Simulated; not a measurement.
# Sn2C2O6H2, a composed functional: a self-consistent calculation at fixed positions

Program: an electronic-structure code (development build), plane waves with its own PAW datasets. The cell is a known structure type with other elements put in, at an estimated volume. It was generated, and needn't be a real material.

## Input

Lengths are in Å, energies in eV and positions fractional. Keys for the starting density, mixing and convergence are left out.

```yaml
crystal:
  lattice:
    - [4.414111, 0.0, 3.79666]
    - [3.344533, -5.83607, 0.0]
    - [2.274956, 0.0, -3.79666]
  atoms:
    - { symbol: Sn, position: [0.75608, 0.27076, 0.82781] }
    - { symbol: Sn, position: [0.02684, 0.72924, 0.59857] }
    - { symbol: C, position: [0.36444, 0.27832, 0.25664] }
    - { symbol: C, position: [0.64276, 0.72168, 0.03496] }
    - { symbol: O, position: [0.5957, 0.1586, 0.1785] }
    - { symbol: O, position: [0.7543, 0.8414, 0.8371] }
    - { symbol: O, position: [0.1453, 0.4368, 0.9722] }
    - { symbol: O, position: [0.5821, 0.5632, 0.909] }
    - { symbol: O, position: [0.4087, 0.3864, 0.4878] }
    - { symbol: O, position: [0.7951, 0.6136, 0.3742] }
    - { symbol: H, position: [0.266069, 0.142695, 0.379475] }
    - { symbol: H, position: [0.408764, 0.857305, 0.02217] }
kpoints:
  mp_grid: { grid: [4, 3, 5], shift: [0.5, 0.5, 0.5] }
magnetization:
  spin_polarized: false
scf:
  occupations: { method: fermi_dirac, width: 0.0204 }
  lower_state_search: "off"
hamiltonian:
  pseudopotentials: { kind: paw }
  xc: { exchange: r2scan, correlation: pbesol }
basis:
  ecutwfc: 500
```

## Result

- Free energy: -16044.8359 eV per cell, -1337.0697 eV per atom (its zero depends on the PAW datasets)
- Energy extrapolated to zero smearing: -16044.8329 eV per cell
- Valence electrons: 74
- k-points at the start of the run: 30
- Spin: not polarised

Electrons near each atom are the smooth valence density's integral over a sphere (radii in Å: Sn 1.40, C 1.06, O 0.95, H 0.66). The spheres may overlap, only waves up to 11 Å⁻¹ are summed, and the values aren't ionic charges.

| Atom | Electrons |
|---|---|
| Sn 1 | 12.26 |
| Sn 2 | 12.26 |
| C 3 | 4.67 |
| C 4 | 4.67 |
| O 5 | 5.84 |
| O 6 | 5.84 |
| O 7 | 5.85 |
| O 8 | 5.85 |
| O 9 | 5.84 |
| O 10 | 5.84 |
| H 11 | 0.68 |
| H 12 | 0.68 |

Long-wave Fourier components of the smooth valence density, as its integral over the cell times exp(-iG·r), in electrons:

| h k l | d, Å | Re | Im |
|---|---|---|---|
| 0 1 0 | 5.836 | -15.7 | 0.00 |
| 1 0 0 | 5.149 | -2.37 | 17.2 |
| 1 1 0 | 5.149 | -2.37 | 17.2 |
| 0 0 1 | 4.086 | 4.82 | 10.0 |
| 0 1 1 | 4.086 | -4.82 | -10.0 |
| 1 2 0 | 3.220 | 2.24 | -9.33 |
| 1 -1 0 | 3.220 | 2.23 | -9.33 |
| 1 1 -1 | 3.183 | 1.17 | -19.3 |
| 1 -1 -1 | 3.183 | -1.17 | 19.3 |
| 0 2 0 | 2.918 | -15.3 | 0.00 |
| 0 1 -1 | 2.904 | 5.30 | -4.61 |
| 0 2 1 | 2.904 | -5.31 | -4.61 |
| 2 1 0 | 2.869 | 2.64 | 9.52 |
| 1 0 1 | 2.819 | -13.5 | 14.8 |

This state isn't known to be the ground state.
